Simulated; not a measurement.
# Co4N2, a composed functional: a self-consistent calculation at fixed positions

Program: an electronic-structure code (development build), plane waves with its own PAW datasets. The cell is strained, with displaced atoms. It was generated, and needn't be a real material.

## Input

Lengths are in Å, energies in eV and positions fractional. Keys for the starting density, mixing and convergence are left out.

```yaml
crystal:
  lattice:
    - [2.888429, 0.031737, -0.004161]
    - [0.051223, 4.61238, -0.068748]
    - [-0.006335, -0.064847, 4.369429]
  atoms:
    - { symbol: Co, position: [0.016, 0.337554, 0.285173], spin: 3.0 }
    - { symbol: Co, position: [0.482926, 0.164732, 0.769326], spin: 3.0 }
    - { symbol: Co, position: [0.987843, 0.678047, 0.739215], spin: 3.0 }
    - { symbol: Co, position: [0.497265, 0.823847, 0.229946], spin: 3.0 }
    - { symbol: "N", position: [0.003743, 0.008458, 0.011838] }
    - { symbol: "N", position: [0.472343, 0.500352, 0.507988] }
kpoints:
  mp_grid: { grid: [6, 4, 4], shift: [0, 0, 0] }
magnetization:
  spin_polarized: true
scf:
  occupations: { method: fermi_dirac }
hamiltonian:
  pseudopotentials: { kind: paw }
  xc:
    exchange: pbe
    correlation: pbe
    exx: { coeff: 0.146, omega: 0.241 }
basis:
  ecutwfc: 420
```

## Result

- Free energy: -21265.4819 eV per cell, -3544.2470 eV per atom (its zero depends on the PAW datasets)
- Energy extrapolated to zero smearing: -21265.4556 eV per cell
- Valence electrons: 78
- k-points at the start of the run: 52
- Spin: collinear
- Total spin moment of the cell: about -0.1 μB

Electrons near each atom are the smooth valence density's integral over a sphere (radii in Å: Co 1.39, N 1.02). The spheres may overlap, only waves up to 11 Å⁻¹ are summed, and the values aren't ionic charges. The spin moments are the program's own, from other spheres that don't overlap.

| Atom | Electrons | Spin moment, μB |
|---|---|---|
| Co 1 | 17.48 | -1.59 |
| Co 2 | 17.19 | 1.77 |
| Co 3 | 17.39 | 1.21 |
| Co 4 | 17.25 | -1.43 |
| N 5 | 5.13 | 0.12 |
| N 6 | 5.16 | -0.12 |

Long-wave Fourier components of the smooth valence density, as its integral over the cell times exp(-iG·r), in electrons:

| h k l | d, Å | Re | Im |
|---|---|---|---|
| 0 1 0 | 4.610 | -0.03 | 1.05 |
| 0 0 1 | 4.368 | -0.58 | 0.24 |
| 0 1 -1 | 3.219 | 10.2 | 0.23 |
| 0 1 1 | 3.125 | 10.2 | 2.85 |
| 1 0 0 | 2.888 | 0.05 | -2.51 |
| 1 1 0 | 2.472 | -18.6 | -0.11 |
| 1 -1 0 | 2.423 | -13.2 | -0.03 |
| 1 0 -1 | 2.412 | 0.39 | 0.44 |
| 1 0 1 | 2.406 | -1.48 | 0.41 |
| 0 2 0 | 2.305 | -17.9 | 0.01 |
| 0 0 2 | 2.184 | -34.6 | 2.29 |
| 1 1 -1 | 2.168 | 34.6 | 1.27 |
| 1 1 1 | 2.135 | -33.3 | -0.41 |
| 1 -1 1 | 2.131 | 36.4 | -0.67 |

This state isn't known to be the ground state.
